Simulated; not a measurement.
# ISnNa2S4, PBE with spin-orbit coupling: a self-consistent calculation at fixed positions

Program: an electronic-structure code (development build), plane waves with its own PAW datasets. The cell is a crystal's, with a point defect. It was generated, and needn't be a real material.

## Input

Lengths are in Å, energies in eV and positions fractional. Keys for the starting density, mixing and convergence are left out.

```yaml
crystal:
  lattice:
    - [4.753294, 4.778529, 0.061926]
    - [4.980933, -5.002809, 0.113901]
    - [4.785987, -0.086516, -4.722168]
  atoms:
    - { symbol: I, position: [0.010008, 0.985999, 0.493766] }
    - { symbol: Sn, position: [0.259134, 0.742188, 0.007108] }
    - { symbol: Na, position: [0.819251, 0.194528, 0.985688] }
    - { symbol: S, position: [0.528357, 0.463445, 0.510343] }
    - { symbol: S, position: [0.609351, 0.85279, 0.981446] }
    - { symbol: S, position: [0.155777, 0.391877, 0.023006] }
    - { symbol: S, position: [0.346597, 0.084077, 0.555178] }
    - { symbol: Na, position: [0.898049, 0.668981, 0.440617] }
kpoints:
  mp_grid: { grid: [3, 3, 4], shift: [0.5, 0.5, 0.0] }
magnetization:
  noncollinear: true
  spin_orbit: true
scf:
  occupations: { method: fermi_dirac }
hamiltonian:
  pseudopotentials: { kind: paw_fr }
  xc: pbe
total_charge: 1
basis:
  ecutwfc: 420
```

## Result

- Free energy: -20126.1784 eV per cell, -2515.7723 eV per atom (its zero depends on the PAW datasets)
- Energy extrapolated to zero smearing: -20126.1053 eV per cell
- Valence electrons: 72
- k-points at the start of the run: 19
- Spin: spinor wavefunctions, with every site's spin moment under 0.01 μB

Electrons near each atom are the smooth valence density's integral over a sphere (radii in Å: I 1.40, Sn 1.40, Na 1.40, S 1.32). The spheres may overlap, only waves up to 11 Å⁻¹ are summed, and the values aren't ionic charges.

| Atom | Electrons |
|---|---|
| I 1 | 15.00 |
| Sn 2 | 12.30 |
| Na 3 | 8.14 |
| S 4 | 4.88 |
| S 5 | 5.16 |
| S 6 | 5.09 |
| S 7 | 5.08 |
| Na 8 | 8.54 |

Long-wave Fourier components of the smooth valence density, as its integral over the cell times exp(-iG·r), in electrons:

| h k l | d, Å | Re | Im |
|---|---|---|---|
| 0 1 0 | 5.778 | 11.2 | 9.73 |
| 0 1 1 | 5.604 | -4.63 | 3.70 |
| 1 0 0 | 5.565 | 14.8 | -4.48 |
| 1 0 1 | 5.474 | -10.3 | -10.5 |
| 1 -1 0 | 4.887 | 2.27 | -0.49 |
| 1 1 1 | 4.861 | 4.56 | -0.99 |
| 0 0 1 | 4.808 | -1.92 | -1.63 |
| 0 2 1 | 3.528 | -27.6 | 7.13 |
| 1 1 0 | 3.479 | 15.0 | 1.61 |
| 1 -1 1 | 3.443 | -29.9 | 23.9 |
| 1 -1 -1 | 3.411 | -26.0 | 24.8 |
| 2 0 1 | 3.370 | -27.2 | -7.22 |
| 1 1 2 | 3.361 | 14.8 | -0.62 |
| 1 2 1 | 2.999 | -3.80 | 3.90 |

This state isn't known to be the ground state.
